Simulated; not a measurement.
# TeGe2Al2, a composed functional: a self-consistent calculation at fixed positions

Program: an electronic-structure code (development build), plane waves with its own PAW datasets. The cell is a known structure type with other elements put in, at an estimated volume. It was generated, and needn't be a real material.

## Input

Lengths are in Å, energies in eV and positions fractional. Keys for the starting density, mixing and convergence are left out.

```yaml
crystal:
  lattice:
    - [2.161594, 3.74399, 0.0]
    - [-2.161594, 3.74399, 0.0]
    - [0.0, 0.0, 7.312901]
  atoms:
    - { symbol: Te, position: [0.0, 0.0, 0.0] }
    - { symbol: Ge, position: [0.33333, 0.33334, 0.2585] }
    - { symbol: Ge, position: [0.66667, 0.66666, 0.7415] }
    - { symbol: Al, position: [0.33333, 0.33334, 0.6323] }
    - { symbol: Al, position: [0.66667, 0.66666, 0.3677] }
kpoints:
  mp_grid: { grid: [5, 5, 3], shift: [0.0, 0.0, 0.0] }
magnetization:
  spin_polarized: false
scf:
  occupations: { method: fermi_dirac, width: 0.0131 }
  lower_state_search: "off"
hamiltonian:
  pseudopotentials: { kind: paw }
  xc: { exchange: { b88: 0.71, slater: 0.29 }, correlation: lyp }
basis:
  ecutwfc: 420
```

## Result

- Free energy: -16524.3515 eV per cell, -3304.8703 eV per atom (its zero depends on the PAW datasets)
- Energy extrapolated to zero smearing: -16524.3503 eV per cell
- Valence electrons: 50
- k-points at the start of the run: 12
- Spin: not polarised

Electrons near each atom are the smooth valence density's integral over a sphere (radii in Å: Te 1.40, Ge 1.40, Al 1.40). The spheres may overlap, only waves up to 11 Å⁻¹ are summed, and the values aren't ionic charges.

| Atom | Electrons |
|---|---|
| Te 1 | 13.99 |
| Ge 2 | 12.87 |
| Ge 3 | 12.87 |
| Al 4 | 2.00 |
| Al 5 | 2.00 |

Long-wave Fourier components of the smooth valence density, as its integral over the cell times exp(-iG·r), in electrons:

| h k l | d, Å | Re | Im |
|---|---|---|---|
| 0 0 1 | 7.313 | 9.95 | 0.00 |
| 0 1 0 | 3.744 | -0.76 | 0.00 |
| 1 1 0 | 3.744 | -0.76 | 0.00 |
| 1 0 0 | 3.744 | -0.76 | 0.00 |
| 0 0 2 | 3.656 | -10.6 | 0.00 |
| 0 1 1 | 3.333 | -5.52 | 0.00 |
| 0 1 -1 | 3.333 | 28.1 | 0.00 |
| 1 1 1 | 3.333 | 28.1 | 0.00 |
| 1 1 -1 | 3.333 | -5.52 | 0.00 |
| 1 0 1 | 3.333 | -5.52 | 0.00 |
| 1 0 -1 | 3.333 | 28.1 | 0.00 |
| 0 1 2 | 2.616 | 18.4 | 0.00 |
| 0 1 -2 | 2.616 | 15.7 | 0.00 |
| 1 0 2 | 2.616 | 18.4 | 0.00 |

This state isn't known to be the ground state.
